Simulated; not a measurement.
# Na5SCoO2, PBE: a self-consistent calculation at fixed positions

Program: an electronic-structure code (development build), plane waves with its own PAW datasets. The cell matches entry 1534561 of the Crystallography Open Database, at 1.042 times its volume per atom.

## Input

Lengths are in Å, energies in eV and positions fractional. Keys for the starting density, mixing and convergence are left out.

```yaml
crystal:
  lattice:
    - [4.661852, 0.0, 0.0]
    - [0.0, 4.661852, 0.0]
    - [0.0, 0.0, 8.1679]
  atoms:
    - { symbol: Na, position: [0.0, 0.0, 0.5] }
    - { symbol: S, position: [0.5, 0.5, 0.5] }
    - { symbol: Na, position: [0.0, 0.5, 0.2558] }
    - { symbol: Na, position: [0.5, 0.0, 0.2558] }
    - { symbol: Na, position: [0.0, 0.5, 0.7442] }
    - { symbol: Na, position: [0.5, 0.0, 0.7442] }
    - { symbol: Co, position: [0.0, 0.0, 0.0] }
    - { symbol: O, position: [0.0, 0.0, 0.2187] }
    - { symbol: O, position: [0.0, 0.0, 0.7813] }
kpoints:
  mp_grid: { grid: [4, 4, 3], shift: [0.0, 0.0, 0.5] }
magnetization:
  spin_polarized: false
scf:
  occupations: { method: fermi_dirac }
  lower_state_search: "off"
hamiltonian:
  pseudopotentials: { kind: paw }
  xc: pbe
basis:
  ecutwfc: 420
```

## Result

- Free energy: -14599.0801 eV per cell, -1622.1200 eV per atom (its zero depends on the PAW datasets)
- Energy extrapolated to zero smearing: -14598.9168 eV per cell
- Valence electrons: 80
- k-points at the start of the run: 12
- Spin: not polarised

Electrons near each atom are the smooth valence density's integral over a sphere (radii in Å: Na 1.40, S 1.32, Co 1.39, O 0.95). The spheres may overlap, only waves up to 11 Å⁻¹ are summed, and the values aren't ionic charges.

| Atom | Electrons |
|---|---|
| Na 1 | 8.35 |
| S 2 | 5.22 |
| Na 3 | 8.33 |
| Na 4 | 8.33 |
| Na 5 | 8.33 |
| Na 6 | 8.33 |
| Co 7 | 17.21 |
| O 8 | 5.65 |
| O 9 | 5.65 |

Long-wave Fourier components of the smooth valence density, as its integral over the cell times exp(-iG·r), in electrons:

| h k l | d, Å | Re | Im |
|---|---|---|---|
| 0 0 1 | 8.168 | 3.32 | 0.00 |
| 0 1 0 | 4.662 | 29.0 | 0.00 |
| 1 0 0 | 4.662 | 29.0 | 0.00 |
| 0 0 2 | 4.084 | -13.5 | 0.00 |
| 0 1 1 | 4.049 | 12.9 | 0.00 |
| 0 1 -1 | 4.049 | 12.9 | 0.00 |
| 1 0 1 | 4.049 | 12.9 | 0.00 |
| 1 0 -1 | 4.049 | 12.9 | 0.00 |
| 1 1 0 | 3.296 | 5.05 | 0.00 |
| 1 -1 0 | 3.296 | 5.05 | 0.00 |
| 0 1 2 | 3.072 | 8.05 | 0.00 |
| 0 1 -2 | 3.072 | 8.05 | 0.00 |
| 1 0 2 | 3.072 | 8.05 | 0.00 |
| 1 0 -2 | 3.072 | 8.05 | 0.00 |

This state isn't known to be the ground state.
